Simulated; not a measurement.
# Pb2Ti2O6, r2SCAN +U: a self-consistent calculation at fixed positions

Program: an electronic-structure code (development build), plane waves with its own PAW datasets. The cell matches entry 9011193 of the Crystallography Open Database, at 0.976 times its volume per atom.

## Input

Lengths are in Å, energies in eV and positions fractional. Keys for the starting density, mixing and convergence are left out.

```yaml
crystal:
  lattice:
    - [3.93850393, 3.93850393, 0.0]
    - [0.0, 3.93850393, 3.93850393]
    - [3.93850393, 0.0, 3.93850393]
  atoms:
    - { symbol: Pb, position: [0.0, 0.0, 0.0] }
    - { symbol: Pb, position: [0.5, 0.5, 0.5] }
    - { symbol: Ti, position: [0.25, 0.25, 0.25] }
    - { symbol: Ti, position: [0.75, 0.75, 0.75] }
    - { symbol: O, position: [0.0, 0.5, 0.5] }
    - { symbol: O, position: [0.5, 0.0, 0.0] }
    - { symbol: O, position: [0.0, 0.0, 0.5] }
    - { symbol: O, position: [0.5, 0.5, 0.0] }
    - { symbol: O, position: [0.0, 0.5, 0.0] }
    - { symbol: O, position: [0.5, 0.0, 0.5] }
kpoints:
  mp_grid: { grid: [4, 4, 4], shift: [0.0, 0.0, 0.0] }
magnetization:
  spin_polarized: false
scf:
  occupations: { method: fermi_dirac }
hamiltonian:
  pseudopotentials: { kind: paw }
  xc: r2scan
  hubbard: { projectors: atomic, sites: [{ species: Ti, l: d, u_eff: 6.78 }] }
basis:
  ecutwfc: 500
```

## Result

- Free energy: -32256.5608 eV per cell, -3225.6561 eV per atom (its zero depends on the PAW datasets)
- Energy extrapolated to zero smearing: -32256.5608 eV per cell
- Valence electrons: 88
- k-points at the start of the run: 8
- Spin: not polarised

Electrons near each atom are the smooth valence density's integral over a sphere (radii in Å: Pb 1.40, Ti 1.40, O 0.95). The spheres may overlap, only waves up to 11 Å⁻¹ are summed, and the values aren't ionic charges.

| Atom | Electrons |
|---|---|
| Pb 1 | 11.78 |
| Pb 2 | 11.78 |
| Ti 3 | 11.74 |
| Ti 4 | 11.74 |
| O 5 | 5.76 |
| O 6 | 5.76 |
| O 7 | 5.76 |
| O 8 | 5.76 |
| O 9 | 5.76 |
| O 10 | 5.76 |

Eigenvalues of the Hubbard occupation matrices (for one spin):

- Ti 3 3d: 0.24 0.24 0.24 0.50 0.50
- Ti 4 3d: 0.24 0.24 0.24 0.50 0.50

Long-wave Fourier components of the smooth valence density, as its integral over the cell times exp(-iG·r), in electrons:

| h k l | d, Å | Re | Im |
|---|---|---|---|
| 0 1 1 | 3.938 | -8.55 | 0.00 |
| 1 0 1 | 3.938 | -8.55 | 0.00 |
| 1 1 0 | 3.938 | -8.55 | 0.00 |
| 0 1 -1 | 2.785 | 18.4 | 0.00 |
| 1 0 -1 | 2.785 | 18.4 | 0.00 |
| 1 1 2 | 2.785 | 18.4 | 0.00 |
| 1 2 1 | 2.785 | 18.4 | 0.00 |
| 1 -1 0 | 2.785 | 18.4 | 0.00 |
| 2 1 1 | 2.785 | 18.4 | 0.00 |
| 0 0 2 | 2.274 | 21.2 | 0.00 |
| 0 2 0 | 2.274 | 21.2 | 0.00 |
| 2 0 0 | 2.274 | 21.2 | 0.00 |
| 2 2 2 | 2.274 | 21.2 | 0.00 |
| 0 2 2 | 1.969 | 35.7 | 0.00 |

This state isn't known to be the ground state.
